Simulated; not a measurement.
# Co4Rh4As3P, r2SCAN: a self-consistent calculation at fixed positions

Program: an electronic-structure code (development build), plane waves with its own PAW datasets. The cell is a crystal's, with a point defect. It was generated, and needn't be a real material.

## Input

Lengths are in Å, energies in eV and positions fractional. Keys for the starting density, mixing and convergence are left out.

```yaml
crystal:
  lattice:
    - [5.781501, 0.009772, 0.031052]
    - [0.006185, 3.609238, 0.056187]
    - [0.036882, 0.105428, 6.844533]
  atoms:
    - { symbol: Co, position: [0.8647, 0.238944, 0.065914] }
    - { symbol: Co, position: [0.645302, 0.77696, 0.573484] }
    - { symbol: Co, position: [0.369451, 0.269588, 0.434506] }
    - { symbol: Co, position: [0.120266, 0.763379, 0.933715] }
    - { symbol: Rh, position: [0.954844, 0.254618, 0.660625] }
    - { symbol: Rh, position: [0.520739, 0.720361, 0.17819] }
    - { symbol: Rh, position: [0.483055, 0.22102, 0.825395] }
    - { symbol: Rh, position: [0.016158, 0.757881, 0.33195] }
    - { symbol: As, position: [0.261826, 0.273421, 0.122653] }
    - { symbol: P, position: [0.267675, 0.745646, 0.622286] }
    - { symbol: As, position: [0.740216, 0.270777, 0.383807] }
    - { symbol: As, position: [0.750416, 0.731672, 0.876818] }
kpoints:
  mp_grid: { grid: [3, 5, 3], shift: [0.0, 0.0, 0.5] }
magnetization:
  spin_polarized: false
scf:
  occupations: { method: fermi_dirac }
  lower_state_search: "off"
hamiltonian:
  pseudopotentials: { kind: paw }
  xc: r2scan
basis:
  ecutwfc: 500
```

## Result

- Free energy: -61542.3288 eV per cell, -5128.5274 eV per atom (its zero depends on the PAW datasets)
- Energy extrapolated to zero smearing: -61542.1633 eV per cell
- Valence electrons: 186
- k-points at the start of the run: 23
- Spin: not polarised

Electrons near each atom are the smooth valence density's integral over a sphere (radii in Å: Co 1.39, Rh 1.40, As 1.40, P 1.39). The spheres may overlap, only waves up to 11 Å⁻¹ are summed, and the values aren't ionic charges.

| Atom | Electrons |
|---|---|
| Co 1 | 17.35 |
| Co 2 | 17.67 |
| Co 3 | 17.55 |
| Co 4 | 17.35 |
| Rh 5 | 16.63 |
| Rh 6 | 16.73 |
| Rh 7 | 16.65 |
| Rh 8 | 16.56 |
| As 9 | 15.00 |
| P 10 | 5.21 |
| As 11 | 15.25 |
| As 12 | 15.17 |

Long-wave Fourier components of the smooth valence density, as its integral over the cell times exp(-iG·r), in electrons:

| h k l | d, Å | Re | Im |
|---|---|---|---|
| 0 0 1 | 6.842 | 4.70 | -6.01 |
| 1 0 0 | 5.781 | -1.16 | 14.5 |
| 1 0 1 | 4.439 | 1.13 | -7.06 |
| 1 0 -1 | 4.393 | 19.7 | -8.48 |
| 0 1 0 | 3.608 | -1.53 | -8.71 |
| 0 0 2 | 3.421 | 11.8 | 7.52 |
| 0 1 1 | 3.233 | -4.58 | 12.7 |
| 0 1 -1 | 3.151 | 5.35 | 1.08 |
| 1 1 0 | 3.065 | -5.98 | 4.65 |
| 1 -1 0 | 3.057 | 9.15 | -2.18 |
| 1 0 2 | 2.958 | 6.31 | 0.80 |
| 1 0 -2 | 2.930 | 1.74 | -0.02 |
| 2 0 0 | 2.891 | 3.73 | 4.03 |
| 1 1 1 | 2.831 | 10.3 | -10.9 |

This state isn't known to be the ground state.
